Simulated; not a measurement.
# PbGeS4Ca2, r2SCAN with spin-orbit coupling: a self-consistent calculation at fixed positions

Program: an electronic-structure code (development build), plane waves with its own PAW datasets. The cell is a known structure type with other elements put in, at an estimated volume. It was generated, and needn't be a real material.

## Input

Lengths are in Å, energies in eV and positions fractional. Keys for the starting density, mixing and convergence are left out.

```yaml
crystal:
  lattice:
    - [-3.413967, 3.413967, 4.061911]
    - [3.413967, -3.413967, 4.061911]
    - [3.413967, 3.413967, -4.061911]
  atoms:
    - { symbol: Pb, position: [0.0, 0.0, 0.0] }
    - { symbol: Ge, position: [0.5, 0.5, 0.0] }
    - { symbol: S, position: [0.4654, 0.4654, 0.606] }
    - { symbol: S, position: [0.5346, 0.1406, 0.0] }
    - { symbol: S, position: [0.8594, 0.8594, 0.394] }
    - { symbol: S, position: [0.1406, 0.5346, 0.0] }
    - { symbol: Ca, position: [0.75, 0.25, 0.5] }
    - { symbol: Ca, position: [0.25, 0.75, 0.5] }
kpoints:
  mp_grid: { grid: [4, 4, 4], shift: [0.0, 0.0, 0.0] }
magnetization:
  noncollinear: true
  spin_orbit: true
scf:
  occupations: { method: gaussian, width: 0.036 }
hamiltonian:
  pseudopotentials: { kind: paw_fr }
  xc: r2scan
basis:
  ecutwfc: 500
```

## Result

- Free energy: -23459.5735 eV per cell, -2932.4467 eV per atom (its zero depends on the PAW datasets)
- Energy extrapolated to zero smearing: -23459.5719 eV per cell
- Valence electrons: 72
- k-points at the start of the run: 64 (the crystal's symmetry wasn't imposed)
- Spin: spinor wavefunctions, with every site's spin moment under 0.01 μB

Electrons near each atom are the smooth valence density's integral over a sphere (radii in Å: Pb 1.40, Ge 1.40, S 1.32, Ca 1.40). The spheres may overlap, only waves up to 11 Å⁻¹ are summed, and the values aren't ionic charges.

| Atom | Electrons |
|---|---|
| Pb 1 | 11.91 |
| Ge 2 | 13.10 |
| S 3 | 5.44 |
| S 4 | 5.44 |
| S 5 | 5.44 |
| S 6 | 5.44 |
| Ca 7 | 8.63 |
| Ca 8 | 8.63 |

Long-wave Fourier components of the smooth valence density, as its integral over the cell times exp(-iG·r), in electrons:

| h k l | d, Å | Re | Im |
|---|---|---|---|
| 0 1 0 | 5.227 | -4.15 | 0.00 |
| 0 1 -1 | 5.227 | -4.15 | 0.00 |
| 1 0 0 | 5.227 | -4.15 | 0.00 |
| 1 0 -1 | 5.227 | -4.15 | 0.00 |
| 0 0 1 | 4.828 | 9.20 | 0.00 |
| 1 -1 0 | 4.828 | 9.20 | 0.00 |
| 1 1 -1 | 4.062 | -0.54 | 0.00 |
| 1 -1 1 | 3.414 | 20.7 | 0.00 |
| 1 -1 -1 | 3.414 | 20.7 | 0.00 |
| 0 2 -1 | 3.108 | 28.7 | -9.12 |
| 1 1 0 | 3.108 | 28.7 | 9.12 |
| 1 1 -2 | 3.108 | 28.7 | 9.12 |
| 2 0 -1 | 3.108 | 28.7 | -9.12 |
| 0 1 1 | 2.858 | -0.88 | -4.92 |

This state isn't known to be the ground state.
